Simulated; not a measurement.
# Ca3Ag3Hf3, PBE: a self-consistent calculation at fixed positions

Program: an electronic-structure code (development build), plane waves with its own PAW datasets. The cell is a known structure type with other elements put in, then strained and with its atoms displaced. It was generated, and needn't be a real material.

## Input

Lengths are in Å, energies in eV and positions fractional. Keys for the starting density, mixing and convergence are left out.

```yaml
crystal:
  lattice:
    - [4.054792, 6.688588, 0.415965]
    - [-4.106916, 6.718682, 0.263856]
    - [0.08216, 0.212002, 4.14357]
  atoms:
    - { symbol: Ca, position: [0.600611, 0.410874, 0.455149] }
    - { symbol: Ca, position: [0.391928, 0.974294, 0.424971] }
    - { symbol: Ca, position: [0.02106, 0.531485, 0.407771] }
    - { symbol: Ag, position: [0.30414, 0.306159, 0.059516] }
    - { symbol: Ag, position: [0.608727, 0.719963, 0.992671] }
    - { symbol: Ag, position: [0.985502, 0.973518, 0.446827] }
    - { symbol: Hf, position: [0.239084, 0.729606, 0.946517] }
    - { symbol: Hf, position: [0.688203, 0.993221, 0.990492] }
    - { symbol: Hf, position: [0.923637, 0.305247, 0.067136] }
kpoints:
  mp_grid: { grid: [3, 3, 4], shift: [0.5, 0.0, 0.5] }
magnetization:
  spin_polarized: false
scf:
  occupations: { method: fermi_dirac }
  lower_state_search: "off"
hamiltonian:
  pseudopotentials: { kind: paw }
  xc: pbe
basis:
  ecutwfc: 420
```

## Result

- Free energy: -75380.4373 eV per cell, -8375.6041 eV per atom (its zero depends on the PAW datasets)
- Energy extrapolated to zero smearing: -75380.2497 eV per cell
- Valence electrons: 165
- k-points at the start of the run: 18
- Spin: not polarised

Electrons near each atom are the smooth valence density's integral over a sphere (radii in Å: Ca 1.40, Ag 1.40, Hf 1.40). The spheres may overlap, only waves up to 11 Å⁻¹ are summed, and the values aren't ionic charges.

| Atom | Electrons |
|---|---|
| Ca 1 | 8.58 |
| Ca 2 | 8.67 |
| Ca 3 | 8.67 |
| Ag 4 | 18.21 |
| Ag 5 | 18.32 |
| Ag 6 | 18.16 |
| Hf 7 | 23.75 |
| Hf 8 | 23.86 |
| Hf 9 | 23.89 |

Long-wave Fourier components of the smooth valence density, as its integral over the cell times exp(-iG·r), in electrons:

| h k l | d, Å | Re | Im |
|---|---|---|---|
| 0 1 0 | 6.994 | 13.2 | 4.35 |
| 1 0 0 | 6.928 | 6.57 | 3.95 |
| 1 1 0 | 6.677 | 6.28 | -1.40 |
| 0 0 1 | 4.125 | 54.5 | -19.3 |
| 1 -1 0 | 4.078 | -11.2 | 32.5 |
| 1 2 0 | 3.925 | 1.45 | 37.8 |
| 2 1 0 | 3.890 | 32.4 | -17.7 |
| 1 0 1 | 3.687 | -12.4 | -6.53 |
| 1 1 1 | 3.681 | -21.4 | 6.61 |
| 0 1 1 | 3.584 | -22.9 | 5.09 |
| 0 1 -1 | 3.523 | 13.5 | 0.70 |
| 0 2 0 | 3.497 | -9.83 | 22.7 |
| 2 0 0 | 3.464 | -6.33 | -4.11 |
| 1 0 -1 | 3.418 | -17.3 | 13.5 |

This state isn't known to be the ground state.
